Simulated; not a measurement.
# As2Y2C, PBE: a self-consistent calculation at fixed positions

Program: an electronic-structure code (development build), plane waves with its own PAW datasets. The cell is a known structure type with other elements put in, at an estimated volume. It was generated, and needn't be a real material.

## Input

Lengths are in Å, energies in eV and positions fractional. Keys for the starting density, mixing and convergence are left out.

```yaml
crystal:
  lattice:
    - [2.022055, 3.502299, 0.0]
    - [-2.022055, 3.502299, 0.0]
    - [0.0, 0.0, 6.634681]
  atoms:
    - { symbol: As, position: [0.3333, 0.3334, 0.607] }
    - { symbol: As, position: [0.6667, 0.6666, 0.393] }
    - { symbol: "Y", position: [0.3333, 0.3334, 0.2265] }
    - { symbol: "Y", position: [0.6667, 0.6666, 0.7735] }
    - { symbol: C, position: [0.0, 0.0, 0.0] }
kpoints:
  mp_grid: { grid: [5, 5, 3], shift: [0.0, 0.0, 0.5] }
magnetization:
  spin_polarized: false
scf:
  occupations: { method: gaussian, width: 0.1212 }
  lower_state_search: "off"
hamiltonian:
  pseudopotentials: { kind: paw }
  xc: pbe
basis:
  ecutwfc: 420
```

## Result

- Free energy: -17658.0261 eV per cell, -3531.6052 eV per atom (its zero depends on the PAW datasets)
- Energy extrapolated to zero smearing: -17658.0116 eV per cell
- Valence electrons: 56
- k-points at the start of the run: 24
- Spin: not polarised

Electrons near each atom are the smooth valence density's integral over a sphere (radii in Å: As 1.40, Y 1.40, C 1.06). The spheres may overlap, only waves up to 11 Å⁻¹ are summed, and the values aren't ionic charges.

| Atom | Electrons |
|---|---|
| As 1 | 14.49 |
| As 2 | 14.49 |
| Y 3 | 9.24 |
| Y 4 | 9.24 |
| C 5 | 3.30 |

Long-wave Fourier components of the smooth valence density, as its integral over the cell times exp(-iG·r), in electrons:

| h k l | d, Å | Re | Im |
|---|---|---|---|
| 0 0 1 | 6.635 | -15.0 | 0.00 |
| 0 1 0 | 3.502 | -14.5 | 0.00 |
| 1 1 0 | 3.502 | -14.5 | 0.00 |
| 1 0 0 | 3.502 | -14.5 | 0.00 |
| 0 0 2 | 3.317 | -3.94 | 0.00 |
| 0 1 1 | 3.097 | 11.4 | 0.00 |
| 0 1 -1 | 3.097 | 7.95 | 0.00 |
| 1 0 1 | 3.097 | 11.4 | 0.00 |
| 1 0 -1 | 3.097 | 7.94 | 0.00 |
| 1 1 1 | 3.097 | 7.94 | 0.00 |
| 1 1 -1 | 3.097 | 11.4 | 0.00 |
| 0 1 2 | 2.408 | -12.8 | 0.00 |
| 0 1 -2 | 2.408 | 19.9 | 0.00 |
| 1 1 2 | 2.408 | 19.9 | 0.00 |

This state isn't known to be the ground state.
